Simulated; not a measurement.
# S6SeZr2, PBE: a self-consistent calculation at fixed positions

Program: an electronic-structure code (development build), plane waves with its own PAW datasets. The cell is a known structure type with other elements put in, at an estimated volume. It was generated, and needn't be a real material.

## Input

Lengths are in Å, energies in eV and positions fractional. Keys for the starting density, mixing and convergence are left out.

```yaml
crystal:
  lattice:
    - [0.0, 3.389242, 0.0]
    - [6.104675, -1.694621, 0.0]
    - [-1.62897, 1.694621, -9.308141]
  atoms:
    - { symbol: S, position: [0.01129, 0.78154, 0.75896] }
    - { symbol: S, position: [0.98871, 0.21846, 0.24104] }
    - { symbol: Se, position: [0.0, 0.0, 0.0] }
    - { symbol: S, position: [0.78096, 0.68914, 0.12722] }
    - { symbol: S, position: [0.21904, 0.31086, 0.87278] }
    - { symbol: Zr, position: [0.31514, 0.92395, 0.29367] }
    - { symbol: Zr, position: [0.68486, 0.07605, 0.70633] }
    - { symbol: S, position: [0.34127, 0.22245, 0.53991] }
    - { symbol: S, position: [0.65873, 0.77755, 0.46009] }
kpoints:
  mp_grid: { grid: [6, 3, 2], shift: [0.0, 0.5, 0.0] }
magnetization:
  spin_polarized: false
scf:
  occupations: { method: gaussian, width: 0.1408 }
  lower_state_search: "off"
hamiltonian:
  pseudopotentials: { kind: paw }
  xc: pbe
basis:
  ecutwfc: 420
```

## Result

- Free energy: -19256.6088 eV per cell, -2139.6232 eV per atom (its zero depends on the PAW datasets)
- Energy extrapolated to zero smearing: -19256.5812 eV per cell
- Valence electrons: 76
- k-points at the start of the run: 20
- Spin: not polarised

Electrons near each atom are the smooth valence density's integral over a sphere (radii in Å: S 1.32, Se 1.40, Zr 1.40). The spheres may overlap, only waves up to 11 Å⁻¹ are summed, and the values aren't ionic charges.

| Atom | Electrons |
|---|---|
| S 1 | 5.32 |
| S 2 | 5.32 |
| Se 3 | 14.98 |
| S 4 | 5.34 |
| S 5 | 5.34 |
| Zr 6 | 10.13 |
| Zr 7 | 10.13 |
| S 8 | 5.31 |
| S 9 | 5.31 |

Long-wave Fourier components of the smooth valence density, as its integral over the cell times exp(-iG·r), in electrons:

| h k l | d, Å | Re | Im |
|---|---|---|---|
| 0 0 1 | 9.308 | 6.83 | 0.00 |
| 0 1 0 | 6.013 | 31.3 | 0.00 |
| 0 1 -1 | 5.502 | -2.16 | 0.00 |
| 0 1 1 | 4.696 | 12.5 | 0.00 |
| 0 0 2 | 4.654 | -2.54 | 0.00 |
| 0 1 -2 | 4.032 | 1.56 | 0.00 |
| 1 0 0 | 3.239 | 10.0 | 0.00 |
| 1 -1 1 | 3.239 | 10.0 | 0.00 |
| 1 0 1 | 3.188 | 11.3 | 0.00 |
| 1 -1 0 | 3.188 | 11.3 | 0.00 |
| 0 0 3 | 3.103 | 10.9 | 0.00 |
| 0 2 -1 | 3.017 | 5.51 | 0.00 |
| 0 2 0 | 3.007 | 4.16 | 0.00 |
| 0 1 -3 | 2.974 | 10.8 | 0.00 |

This state isn't known to be the ground state.
